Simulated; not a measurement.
# OSC4NH11, r2SCAN: a self-consistent calculation at fixed positions

Program: an electronic-structure code (development build), plane waves with its own PAW datasets. The system is an isolated atom, molecule or cluster in a periodic box.

## Input

Lengths are in Å, energies in eV and positions fractional. Keys for the starting density, mixing and convergence are left out.

```yaml
crystal:
  lattice:
    - [14.522889, 0.0, 0.0]
    - [0.0, 11.697031, 0.0]
    - [0.0, 0.0, 12.35328]
  atoms:
    - { symbol: O, position: [0.345512083, 0.524150509, 0.475949914] }
    - { symbol: S, position: [0.436930291, 0.598765873, 0.521380396] }
    - { symbol: C, position: [0.336215976, 0.534208425, 0.362116774] }
    - { symbol: "N", position: [0.505270042, 0.488942222, 0.557746561] }
    - { symbol: C, position: [0.594380446, 0.515660216, 0.598826604] }
    - { symbol: C, position: [0.655879068, 0.578146431, 0.524698537] }
    - { symbol: C, position: [0.523588822, 0.411726697, 0.462235688] }
    - { symbol: H, position: [0.281521775, 0.487874538, 0.33097799] }
    - { symbol: H, position: [0.335033285, 0.623028657, 0.338749982] }
    - { symbol: H, position: [0.399897466, 0.503985983, 0.330965496] }
    - { symbol: H, position: [0.626799459, 0.447007755, 0.639616475] }
    - { symbol: H, position: [0.57309824, 0.584833362, 0.669034504] }
    - { symbol: H, position: [0.626054976, 0.650466044, 0.483387171] }
    - { symbol: H, position: [0.678090098, 0.514934563, 0.465132424] }
    - { symbol: H, position: [0.718478225, 0.615460018, 0.569295759] }
    - { symbol: H, position: [0.46341248, 0.377815572, 0.435865114] }
    - { symbol: H, position: [0.552130567, 0.464876595, 0.402230656] }
    - { symbol: H, position: [0.565490479, 0.349533956, 0.481832313] }
kpoints:
  mp_grid: { grid: [1, 1, 1], shift: [0.0, 0.0, 0.0] }
magnetization:
  spin_polarized: false
scf:
  occupations: { method: fixed }
  lower_state_search: "off"
hamiltonian:
  pseudopotentials: { kind: paw }
  xc: r2scan
basis:
  ecutwfc: 500
```

## Result

- Free energy: -3039.5704 eV per cell, -168.8650 eV per atom (its zero depends on the PAW datasets)
- Valence electrons: 44
- k-points at the start of the run: 1
- Spin: not polarised

Electrons near each atom are the smooth valence density's integral over a sphere (radii in Å: O 0.95, S 1.32, C 1.06, N 1.02, H 0.66). The spheres may overlap, only waves up to 11 Å⁻¹ are summed, and the values aren't ionic charges.

| Atom | Electrons |
|---|---|
| O 1 | 5.90 |
| S 2 | 6.06 |
| C 3 | 4.88 |
| N 4 | 5.48 |
| C 5 | 4.80 |
| C 6 | 4.68 |
| C 7 | 4.91 |
| H 8 | 0.95 |
| H 9 | 0.91 |
| H 10 | 0.93 |
| H 11 | 0.93 |
| H 12 | 0.76 |
| H 13 | 0.89 |
| H 14 | 0.89 |
| H 15 | 0.81 |
| H 16 | 0.99 |
| H 17 | 0.94 |
| H 18 | 1.04 |

Long-wave Fourier components of the smooth valence density, as its integral over the cell times exp(-iG·r), in electrons:

| h k l | d, Å | Re | Im |
|---|---|---|---|
| 1 0 0 | 14.523 | -32.1 | -2.64 |
| 0 0 1 | 12.353 | -37.3 | -1.13 |
| 0 1 0 | 11.697 | -38.4 | 5.54 |
| 1 0 1 | 9.410 | 20.3 | 0.58 |
| 1 0 -1 | 9.410 | 34.8 | 1.96 |
| 1 1 0 | 9.110 | 28.5 | 0.34 |
| 1 -1 0 | 9.110 | 27.1 | 5.54 |
| 0 1 1 | 8.494 | 31.7 | -3.61 |
| 0 1 -1 | 8.494 | 33.2 | -5.55 |
| 1 1 1 | 7.332 | -16.5 | -0.32 |
| 1 1 -1 | 7.332 | -31.8 | 1.08 |
| 1 -1 1 | 7.332 | -17.7 | -1.48 |
| 1 -1 -1 | 7.332 | -29.2 | -6.01 |
| 2 0 0 | 7.261 | 8.33 | 1.78 |

This state isn't known to be the ground state.
